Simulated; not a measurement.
# Sb2F6, a composed functional: a self-consistent calculation at fixed positions

Program: an electronic-structure code (development build), plane waves with its own PAW datasets. The cell is strained, with displaced atoms. It was generated, and needn't be a real material.

## Input

Lengths are in Å, energies in eV and positions fractional. Keys for the starting density, mixing and convergence are left out.

```yaml
crystal:
  lattice:
    - [2.600112, 3.877503, 0.04066]
    - [2.471918, -3.792441, 0.000277]
    - [-0.060042, -0.0393, -7.530502]
  atoms:
    - { symbol: Sb, position: [0.210305, 0.779011, 0.752567] }
    - { symbol: Sb, position: [0.792254, 0.215089, 0.251473] }
    - { symbol: F, position: [0.604435, 0.715489, 0.750748] }
    - { symbol: F, position: [0.701186, 0.584833, 0.256258] }
    - { symbol: F, position: [0.034334, 0.454107, 0.923716] }
    - { symbol: F, position: [0.033135, 0.446181, 0.567014] }
    - { symbol: F, position: [0.445288, 0.039654, 0.067645] }
    - { symbol: F, position: [0.45181, 0.042335, 0.429395] }
kpoints:
  mp_grid: { grid: [3, 3, 1], shift: [0, 0, 0] }
magnetization:
  spin_polarized: false
scf:
  occupations: { method: fermi_dirac }
hamiltonian:
  pseudopotentials: { kind: paw }
  xc: { preset: r2scan0, exx: 0.143 }
basis:
  ecutwfc: 500
```

## Result

The hybrid ran on the mesh above. Its free energy and density were then corrected to a 4×4×3 mesh, by adding the change that an r2SCAN run showed between the two meshes.

- Free energy: -17857.1679 eV per cell, -2232.1460 eV per atom (its zero depends on the PAW datasets)
- Valence electrons: 72
- k-points at the start of the run: 5
- Spin: not polarised

Electrons near each atom are the smooth valence density's integral over a sphere (radii in Å: Sb 1.40, F 0.96). The spheres may overlap, only waves up to 11 Å⁻¹ are summed, and the values aren't ionic charges.

| Atom | Electrons |
|---|---|
| Sb 1 | 13.23 |
| Sb 2 | 13.15 |
| F 3 | 6.75 |
| F 4 | 6.79 |
| F 5 | 6.78 |
| F 6 | 6.76 |
| F 7 | 6.74 |
| F 8 | 6.74 |

Long-wave Fourier components of the smooth valence density, as the integral over the cell of the density times exp(-iG·r), in electrons:

| h k l | d, Å | Re | Im |
|---|---|---|---|
| 0 0 1 | 7.529 | -0.28 | 0.22 |
| 1 0 0 | 4.295 | -0.97 | 3.02 |
| 0 1 0 | 4.165 | -2.10 | 2.21 |
| 1 -1 0 | 3.833 | -29.7 | -0.28 |
| 0 0 2 | 3.765 | -17.0 | 1.60 |
| 1 0 -1 | 3.762 | -21.1 | -7.44 |
| 1 0 1 | 3.700 | 20.8 | 6.04 |
| 0 1 -1 | 3.656 | 22.3 | 6.76 |
| 0 1 1 | 3.633 | -21.5 | -5.69 |
| 1 -1 -1 | 3.430 | 4.11 | 0.06 |
| 1 -1 1 | 3.402 | -4.42 | -0.71 |
| 1 0 -2 | 2.858 | 1.60 | -12.0 |
| 1 0 2 | 2.805 | 0.96 | -11.6 |
| 0 1 -2 | 2.803 | 2.86 | -11.0 |

This state isn't known to be the ground state.
